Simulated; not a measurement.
# Fe2Cl2O2, a composed functional: a self-consistent calculation at fixed positions

Program: an electronic-structure code (development build), plane waves with its own PAW datasets. The cell is strained, with displaced atoms. It was generated, and needn't be a real material.

## Input

Lengths are in Å, energies in eV and positions fractional. Keys for the starting density, mixing and convergence are left out.

```yaml
crystal:
  lattice:
    - [3.851385, -0.016392, -0.119901]
    - [-0.03344, 7.696478, -0.237163]
    - [-0.105512, -0.102306, 3.383539]
  atoms:
    - { symbol: Fe, position: [0.974278, 0.112986, 0.508329], spin: 4.0 }
    - { symbol: Fe, position: [0.51795, 0.880954, 0.996341], spin: 4.0 }
    - { symbol: Cl, position: [0.039098, 0.295431, 0.06319] }
    - { symbol: Cl, position: [0.506361, 0.700414, 0.470475] }
    - { symbol: O, position: [0.018868, 0.893146, 0.972331] }
    - { symbol: O, position: [0.516219, 0.096127, 0.485715] }
kpoints:
  mp_grid: { grid: [3, 1, 3], shift: [0, 0, 0] }
magnetization:
  spin_polarized: true
scf:
  occupations: { method: methfessel_paxton, width: 0.0105 }
hamiltonian:
  pseudopotentials: { kind: paw }
  xc:
    exchange: pbe
    correlation: pbe
    exx: { coeff: 0.416, omega: 0.141 }
basis:
  ecutwfc: 420
```

## Result

The hybrid ran on the mesh above. Its free energy and density were then corrected to a 5×3×5 mesh, by adding the change that a PBE run showed between the two meshes.

- Free energy: -12255.2869 eV per cell, -2042.5478 eV per atom (its zero depends on the PAW datasets)
- Valence electrons: 58
- k-points at the start of the run: 5
- Spin: collinear
- Total spin moment of the cell: about 10.7 μB

Electrons near each atom are the smooth valence density's integral over a sphere (radii in Å: Fe 1.40, Cl 1.28, O 0.95). The spheres may overlap, only waves up to 11 Å⁻¹ are summed, and the values aren't ionic charges. The spin moments are the program's own, from other spheres that don't overlap.

| Atom | Electrons | Spin moment, μB |
|---|---|---|
| Fe 1 | 15.81 | 3.84 |
| Fe 2 | 15.65 | 4.03 |
| Cl 3 | 6.42 | 0.17 |
| Cl 4 | 6.43 | 0.18 |
| O 5 | 5.75 | 0.39 |
| O 6 | 5.79 | 0.39 |

Long-wave Fourier components of the smooth valence density, as its integral over the cell times exp(-iG·r), in electrons:

| h k l | d, Å | Re | Im |
|---|---|---|---|
| 0 1 0 | 7.685 | 27.7 | 0.69 |
| 1 0 0 | 3.846 | -0.19 | 2.42 |
| 0 2 0 | 3.843 | -1.97 | 0.10 |
| 1 -1 0 | 3.455 | 0.31 | 20.3 |
| 1 1 0 | 3.423 | 0.07 | -14.9 |
| 0 0 1 | 3.374 | -0.31 | -1.09 |
| 0 1 -1 | 3.162 | 0.93 | 12.2 |
| 0 1 1 | 3.022 | -1.60 | 15.1 |
| 1 -2 0 | 2.734 | -1.63 | 10.3 |
| 1 2 0 | 2.703 | 2.07 | -8.47 |
| 1 0 -1 | 2.619 | -6.50 | -2.99 |
| 0 2 -1 | 2.616 | -0.77 | 29.5 |
| 0 3 0 | 2.562 | -10.3 | -0.79 |
| 1 1 -1 | 2.510 | -10.9 | -2.36 |

This state isn't known to be the ground state.
